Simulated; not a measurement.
# Si6Pr, PBE: a self-consistent calculation at fixed positions

Program: an electronic-structure code (development build), plane waves with its own PAW datasets. The cell is a known structure type with other elements put in, then strained and with its atoms displaced. It was generated, and needn't be a real material.

## Input

Lengths are in Å, energies in eV and positions fractional. Keys for the starting density, mixing and convergence are left out.

```yaml
crystal:
  lattice:
    - [5.065631, -0.008073, -0.010426]
    - [-0.008073, 5.060045, -0.002585]
    - [-0.010426, -0.002585, 5.094959]
  atoms:
    - { symbol: Si, position: [0.196744, 0.494552, 0.515541] }
    - { symbol: Si, position: [0.516694, 0.181, 0.513449] }
    - { symbol: Si, position: [0.820201, 0.514761, 0.51078] }
    - { symbol: Si, position: [0.496342, 0.812116, 0.490284] }
    - { symbol: Si, position: [0.497641, 0.530771, 0.215549] }
    - { symbol: Si, position: [0.520261, 0.511456, 0.814171] }
    - { symbol: Pr, position: [0.003366, 0.00413, 0.008435] }
kpoints:
  mp_grid: { grid: [4, 4, 4], shift: [0.5, 0.0, 0.0] }
magnetization:
  spin_polarized: false
scf:
  occupations: { method: fermi_dirac }
  lower_state_search: "off"
hamiltonian:
  pseudopotentials: { kind: paw }
  xc: pbe
basis:
  ecutwfc: 420
```

## Result

- Free energy: -10738.3304 eV per cell, -1534.0472 eV per atom (its zero depends on the PAW datasets)
- Energy extrapolated to zero smearing: -10738.0236 eV per cell
- Valence electrons: 37
- k-points at the start of the run: 32
- Spin: not polarised

Electrons near each atom are the smooth valence density's integral over a sphere (radii in Å: Si 1.40, Pr 1.40). The spheres may overlap, only waves up to 11 Å⁻¹ are summed, and the values aren't ionic charges.

| Atom | Electrons |
|---|---|
| Si 1 | 4.51 |
| Si 2 | 4.37 |
| Si 3 | 4.50 |
| Si 4 | 4.75 |
| Si 5 | 4.54 |
| Si 6 | 4.33 |
| Pr 7 | 10.30 |

Long-wave Fourier components of the smooth valence density, as its integral over the cell times exp(-iG·r), in electrons:

| h k l | d, Å | Re | Im |
|---|---|---|---|
| 0 0 1 | 5.095 | 0.35 | -0.16 |
| 1 0 0 | 5.066 | 0.79 | 0.21 |
| 0 1 0 | 5.060 | 0.96 | 0.68 |
| 1 0 -1 | 3.600 | 8.23 | 0.03 |
| 0 1 -1 | 3.592 | 7.47 | 0.36 |
| 0 1 1 | 3.588 | 8.36 | -0.76 |
| 1 -1 0 | 3.586 | 7.58 | 0.45 |
| 1 0 1 | 3.585 | 7.77 | -0.30 |
| 1 1 0 | 3.574 | 7.54 | -0.84 |
| 1 -1 -1 | 2.935 | 7.21 | 0.34 |
| 1 1 -1 | 2.931 | 7.79 | 0.01 |
| 1 -1 1 | 2.929 | 7.98 | -0.46 |
| 1 1 1 | 2.921 | 7.33 | -0.86 |
| 0 0 2 | 2.547 | 6.03 | -0.51 |

This state isn't known to be the ground state.
